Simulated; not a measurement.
# TiRb2Cl6, PBE: a self-consistent calculation at fixed positions

Program: an electronic-structure code (development build), plane waves with its own PAW datasets. The cell is a slab in vacuum. It was generated, and needn't be a real material.

## Input

Lengths are in Å, energies in eV and positions fractional. Keys for the starting density, mixing and convergence are left out.

```yaml
crystal:
  lattice:
    - [7.260556, 0.0, 0.0]
    - [-3.498847, 6.341947, 0.0]
    - [0.0, 0.0, 17.172888]
  atoms:
    - { symbol: Ti, position: [0.812085, 0.142105, 0.173007] }
    - { symbol: Rb, position: [0.491182, 0.505618, 0.24731] }
    - { symbol: Rb, position: [0.153595, 0.804324, 0.093983] }
    - { symbol: Cl, position: [0.947565, 0.998199, 0.259415] }
    - { symbol: Cl, position: [0.104506, 0.314896, 0.092278] }
    - { symbol: Cl, position: [0.648674, 0.284547, 0.101635] }
    - { symbol: Cl, position: [0.510954, 0.014189, 0.251748] }
    - { symbol: Cl, position: [0.951549, 0.447876, 0.25514] }
    - { symbol: Cl, position: [0.658285, 0.858631, 0.08828] }
kpoints:
  mp_grid: { grid: [3, 3, 1], shift: [0.5, 0.0, 0.0] }
magnetization:
  spin_polarized: false
scf:
  occupations: { method: fermi_dirac }
  lower_state_search: "off"
hamiltonian:
  pseudopotentials: { kind: paw }
  xc: pbe
basis:
  ecutwfc: 420
```

## Result

- Free energy: -15527.1619 eV per cell, -1725.2402 eV per atom (its zero depends on the PAW datasets)
- Energy extrapolated to zero smearing: -15527.1619 eV per cell
- Valence electrons: 72
- k-points at the start of the run: 5
- Spin: not polarised

Electrons near each atom are the smooth valence density's integral over a sphere (radii in Å: Ti 1.40, Rb 1.40, Cl 1.28). The spheres may overlap, only waves up to 11 Å⁻¹ are summed, and the values aren't ionic charges.

| Atom | Electrons |
|---|---|
| Ti 1 | 11.17 |
| Rb 2 | 7.43 |
| Rb 3 | 7.42 |
| Cl 4 | 6.23 |
| Cl 5 | 6.23 |
| Cl 6 | 6.26 |
| Cl 7 | 6.23 |
| Cl 8 | 6.22 |
| Cl 9 | 6.24 |

Long-wave Fourier components of the smooth valence density, as its integral over the cell times exp(-iG·r), in electrons:

| h k l | d, Å | Re | Im |
|---|---|---|---|
| 0 0 1 | 17.173 | 29.2 | -56.0 |
| 0 0 2 | 8.586 | -23.2 | -33.3 |
| 1 0 0 | 6.357 | 4.23 | 13.8 |
| 0 1 0 | 6.342 | 8.19 | -10.3 |
| 1 -1 0 | 6.245 | -9.10 | 12.9 |
| 1 0 1 | 5.962 | 15.1 | 1.69 |
| 1 0 -1 | 5.962 | -9.52 | 7.29 |
| 0 1 1 | 5.949 | -4.80 | -9.61 |
| 0 1 -1 | 5.949 | 14.1 | 2.58 |
| 1 -1 1 | 5.869 | 4.72 | 11.9 |
| 1 -1 -1 | 5.869 | -16.4 | -1.18 |
| 0 0 3 | 5.724 | -13.4 | 1.68 |
| 1 0 2 | 5.109 | 7.60 | -11.9 |
| 1 0 -2 | 5.109 | -7.07 | -5.02 |

This state isn't known to be the ground state.
